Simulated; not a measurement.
# Nb2Sb2Se2, PBE: a self-consistent calculation at fixed positions

Program: an electronic-structure code (development build), plane waves with its own PAW datasets. The cell is a known structure type with other elements put in, at an estimated volume. It was generated, and needn't be a real material.

## Input

Lengths are in Å, energies in eV and positions fractional. Keys for the starting density, mixing and convergence are left out.

```yaml
crystal:
  lattice:
    - [0.0, 0.0, 5.086714]
    - [3.652811, 0.0, 0.0]
    - [1.826406, 6.50479, -2.543357]
  atoms:
    - { symbol: Nb, position: [0.6188, 0.8812, 0.2376] }
    - { symbol: Nb, position: [0.3812, 0.1188, 0.7624] }
    - { symbol: Sb, position: [0.221, 0.5, 0.0] }
    - { symbol: Sb, position: [0.779, 0.5, 0.0] }
    - { symbol: Se, position: [0.211, 0.789, 0.422] }
    - { symbol: Se, position: [0.789, 0.211, 0.578] }
kpoints:
  mp_grid: { grid: [4, 5, 3], shift: [0.5, 0.0, 0.5] }
magnetization:
  spin_polarized: false
scf:
  occupations: { method: fermi_dirac }
  lower_state_search: "off"
hamiltonian:
  pseudopotentials: { kind: paw }
  xc: pbe
basis:
  ecutwfc: 420
```

## Result

- Free energy: -33011.4417 eV per cell, -5501.9070 eV per atom (its zero depends on the PAW datasets)
- Energy extrapolated to zero smearing: -33011.3801 eV per cell
- Valence electrons: 88
- k-points at the start of the run: 30
- Spin: not polarised

Electrons near each atom are the smooth valence density's integral over a sphere (radii in Å: Nb 1.40, Sb 1.40, Se 1.40). The spheres may overlap, only waves up to 11 Å⁻¹ are summed, and the values aren't ionic charges.

| Atom | Electrons |
|---|---|
| Nb 1 | 11.32 |
| Nb 2 | 11.32 |
| Sb 3 | 13.74 |
| Sb 4 | 13.74 |
| Se 5 | 15.02 |
| Se 6 | 15.02 |

Long-wave Fourier components of the smooth valence density, as its integral over the cell times exp(-iG·r), in electrons:

| h k l | d, Å | Re | Im |
|---|---|---|---|
| 0 0 1 | 6.505 | 2.26 | 0.00 |
| 1 0 0 | 4.737 | -3.57 | 0.00 |
| 1 0 -1 | 4.737 | -3.58 | 0.00 |
| 0 1 0 | 3.517 | -2.62 | 0.00 |
| 0 1 1 | 3.517 | -2.62 | 0.00 |
| 1 0 1 | 3.300 | -2.92 | 0.00 |
| 1 0 -2 | 3.300 | -2.93 | 0.00 |
| 0 0 2 | 3.252 | 17.2 | 0.00 |
| 1 -1 -1 | 2.967 | 5.01 | 0.00 |
| 1 1 0 | 2.967 | 5.01 | 0.00 |
| 0 1 2 | 2.794 | -38.1 | 0.00 |
| 0 1 -1 | 2.794 | -38.1 | 0.00 |
| 1 1 1 | 2.700 | -21.8 | 0.00 |
| 1 1 -1 | 2.700 | -21.8 | 0.00 |

This state isn't known to be the ground state.
